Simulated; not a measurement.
# TlS2Co2, a composed functional: a self-consistent calculation at fixed positions

Program: an electronic-structure code (development build), plane waves with its own PAW datasets. The cell is a known structure type with other elements put in, at an estimated volume. It was generated, and needn't be a real material.

## Input

Lengths are in Å, energies in eV and positions fractional. Keys for the starting density, mixing and convergence are left out.

```yaml
crystal:
  lattice:
    - [0.0, 3.751837, 0.0]
    - [3.751837, 0.0, 0.0]
    - [1.875918, 1.875918, -6.580501]
  atoms:
    - { symbol: Tl, position: [0.0, 0.0, 0.0] }
    - { symbol: S, position: [0.3537, 0.3537, 0.2926] }
    - { symbol: S, position: [0.6463, 0.6463, 0.7074] }
    - { symbol: Co, position: [0.75, 0.25, 0.5] }
    - { symbol: Co, position: [0.25, 0.75, 0.5] }
kpoints:
  mp_grid: { grid: [3, 3, 2], shift: [0, 0, 0] }
magnetization:
  spin_polarized: false
scf:
  occupations: { method: fermi_dirac }
hamiltonian:
  pseudopotentials: { kind: paw }
  xc:
    exchange: pbe
    correlation: pbe
    exx: { coeff: 0.177, omega: 0.251 }
basis:
  ecutwfc: 420
```

## Result

The hybrid ran on the mesh above. Its free energy and density were then corrected to a 5×5×3 mesh, by adding the change that a PBE run showed between the two meshes.

- Free energy: -23500.8576 eV per cell, -4700.1715 eV per atom (its zero depends on the PAW datasets)
- Valence electrons: 59
- k-points at the start of the run: 8
- Spin: not polarised

Electrons near each atom are the smooth valence density's integral over a sphere (radii in Å: Tl 1.40, S 1.32, Co 1.39). The spheres may overlap, only waves up to 11 Å⁻¹ are summed, and the values aren't ionic charges.

| Atom | Electrons |
|---|---|
| Tl 1 | 11.16 |
| S 2 | 5.39 |
| S 3 | 5.39 |
| Co 4 | 16.91 |
| Co 5 | 16.91 |

Long-wave Fourier components of the smooth valence density, as its integral over the cell times exp(-iG·r), in electrons:

| h k l | d, Å | Re | Im |
|---|---|---|---|
| 0 0 1 | 6.580 | -23.2 | 0.00 |
| 0 1 0 | 3.608 | 4.08 | 0.00 |
| 0 1 1 | 3.608 | 4.08 | 0.00 |
| 1 0 0 | 3.608 | 4.08 | 0.00 |
| 1 0 1 | 3.608 | 4.08 | 0.00 |
| 0 0 2 | 3.290 | 28.7 | 0.00 |
| 0 1 2 | 2.851 | 10.8 | 0.00 |
| 1 0 2 | 2.851 | 10.8 | 0.00 |
| 0 1 -1 | 2.851 | 10.8 | 0.00 |
| 1 0 -1 | 2.851 | 10.8 | 0.00 |
| 1 1 1 | 2.653 | -13.5 | 0.00 |
| 1 -1 0 | 2.653 | -13.5 | 0.00 |
| 1 1 0 | 2.461 | 27.0 | 0.00 |
| 1 1 2 | 2.461 | 27.0 | 0.00 |

This state isn't known to be the ground state.
